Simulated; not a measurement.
# Yb2TlSe6, r2SCAN: a self-consistent calculation at fixed positions

Program: an electronic-structure code (development build), plane waves with its own PAW datasets. The cell is a known structure type with other elements put in, at an estimated volume. It was generated, and needn't be a real material.

## Input

Lengths are in Å, energies in eV and positions fractional. Keys for the starting density, mixing and convergence are left out.

```yaml
crystal:
  lattice:
    - [0.0, 5.478036, 0.0]
    - [3.984609, 0.0, 0.0]
    - [1.992304, 2.739018, -10.678046]
  atoms:
    - { symbol: Yb, position: [0.32106, 0.82106, 0.35788], spin: 1.0 }
    - { symbol: Yb, position: [0.67894, 0.17894, 0.64212], spin: 1.0 }
    - { symbol: Tl, position: [0.0, 0.0, 0.0] }
    - { symbol: Se, position: [0.22596, 0.22596, 0.54808] }
    - { symbol: Se, position: [0.77404, 0.77404, 0.45192] }
    - { symbol: Se, position: [0.63949, 0.39599, 0.20802] }
    - { symbol: Se, position: [0.15249, 0.39599, 0.20802] }
    - { symbol: Se, position: [0.36051, 0.60401, 0.79198] }
    - { symbol: Se, position: [0.84751, 0.60401, 0.79198] }
kpoints:
  mp_grid: { grid: [4, 5, 2], shift: [0.5, 0.0, 0.5] }
magnetization:
  spin_polarized: true
scf:
  occupations: { method: fermi_dirac }
hamiltonian:
  pseudopotentials: { kind: paw }
  xc: r2scan
basis:
  ecutwfc: 500
```

## Result

- Free energy: -71947.8662 eV per cell, -7994.2074 eV per atom (its zero depends on the PAW datasets)
- Energy extrapolated to zero smearing: -71947.7309 eV per cell
- Valence electrons: 157
- k-points at the start of the run: 20
- Spin: collinear
- Total spin moment of the cell: about 1.5 μB

Electrons near each atom are the smooth valence density's integral over a sphere (radii in Å: Yb 1.40, Tl 1.40, Se 1.40). The spheres may overlap, only waves up to 11 Å⁻¹ are summed, and the values aren't ionic charges. The spin moments are the program's own, from other spheres that don't overlap.

| Atom | Electrons | Spin moment, μB |
|---|---|---|
| Yb 1 | 21.95 | 0.60 |
| Yb 2 | 21.95 | 0.60 |
| Tl 3 | 11.16 | 0.01 |
| Se 4 | 15.03 | 0.04 |
| Se 5 | 15.03 | 0.04 |
| Se 6 | 14.92 | 0.03 |
| Se 7 | 14.92 | 0.04 |
| Se 8 | 14.92 | 0.03 |
| Se 9 | 14.92 | 0.04 |

Long-wave Fourier components of the smooth valence density, as its integral over the cell times exp(-iG·r), in electrons:

| h k l | d, Å | Re | Im |
|---|---|---|---|
| 0 0 1 | 10.678 | -30.1 | 0.00 |
| 0 0 2 | 5.339 | -23.6 | 0.00 |
| 1 0 0 | 5.306 | -5.17 | 0.00 |
| 1 0 1 | 5.306 | -5.17 | 0.00 |
| 1 0 2 | 4.341 | 36.4 | 0.00 |
| 1 0 -1 | 4.341 | 36.4 | 0.00 |
| 0 1 0 | 3.917 | -11.2 | 0.00 |
| 0 1 1 | 3.917 | -11.2 | 0.00 |
| 0 0 3 | 3.559 | -8.69 | 0.00 |
| 0 1 2 | 3.477 | -19.0 | 0.00 |
| 0 1 -1 | 3.477 | -19.0 | 0.00 |
| 1 0 3 | 3.368 | -1.78 | 0.00 |
| 1 0 -2 | 3.368 | -1.78 | 0.00 |
| 1 1 1 | 3.222 | -1.75 | 0.00 |

This state isn't known to be the ground state.
